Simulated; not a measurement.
# Sn2Y2Au2, PBE: a self-consistent calculation at fixed positions

Program: an electronic-structure code (development build), plane waves with its own PAW datasets. The cell is strained, with displaced atoms. It was generated, and needn't be a real material.

## Input

Lengths are in Å, energies in eV and positions fractional. Keys for the starting density, mixing and convergence are left out.

```yaml
crystal:
  lattice:
    - [2.285129, 4.019074, 0.005137]
    - [-2.323462, 4.041205, -0.028571]
    - [0.053611, -0.021518, 7.318285]
  atoms:
    - { symbol: Sn, position: [0.644899, 0.640247, 0.490422] }
    - { symbol: Sn, position: [0.34544, 0.284123, 0.971049] }
    - { symbol: "Y", position: [0.989766, 0.018044, 0.270885] }
    - { symbol: "Y", position: [0.950043, 0.032817, 0.723851] }
    - { symbol: Au, position: [0.669411, 0.669298, 0.066479] }
    - { symbol: Au, position: [0.313822, 0.346611, 0.572538] }
kpoints:
  mp_grid: { grid: [5, 5, 3], shift: [0.0, 0.0, 0.5] }
magnetization:
  spin_polarized: false
scf:
  occupations: { method: fermi_dirac }
  lower_state_search: "off"
hamiltonian:
  pseudopotentials: { kind: paw }
  xc: pbe
basis:
  ecutwfc: 420
```

## Result

- Free energy: -46048.4118 eV per cell, -7674.7353 eV per atom (its zero depends on the PAW datasets)
- Energy extrapolated to zero smearing: -46048.3896 eV per cell
- Valence electrons: 88
- k-points at the start of the run: 38
- Spin: not polarised

Electrons near each atom are the smooth valence density's integral over a sphere (radii in Å: Sn 1.40, Y 1.40, Au 1.40). The spheres may overlap, only waves up to 11 Å⁻¹ are summed, and the values aren't ionic charges.

| Atom | Electrons |
|---|---|
| Sn 1 | 12.52 |
| Sn 2 | 12.42 |
| Y 3 | 8.88 |
| Y 4 | 9.00 |
| Au 5 | 17.96 |
| Au 6 | 18.08 |

Long-wave Fourier components of the smooth valence density, as the integral over the cell of the density times exp(-iG·r), in electrons:

| h k l | d, Å | Re | Im |
|---|---|---|---|
| 0 0 1 | 7.318 | -2.64 | 2.07 |
| 1 1 0 | 4.030 | -10.6 | -2.18 |
| 0 1 0 | 4.017 | -10.1 | -3.53 |
| 1 0 0 | 3.984 | -10.9 | 1.60 |
| 0 0 2 | 3.659 | 23.5 | -16.8 |
| 0 1 -1 | 3.545 | -9.18 | 5.49 |
| 1 1 -1 | 3.539 | 6.16 | -3.45 |
| 1 1 1 | 3.522 | -18.4 | -6.11 |
| 1 0 1 | 3.514 | 7.92 | 5.80 |
| 0 1 1 | 3.498 | 15.1 | 3.86 |
| 1 0 -1 | 3.485 | -12.8 | 6.92 |
| 0 1 -2 | 2.726 | -23.8 | -5.98 |
| 1 1 -2 | 2.717 | -22.0 | -9.25 |
| 1 0 2 | 2.708 | -21.9 | 3.45 |

This state isn't known to be the ground state.
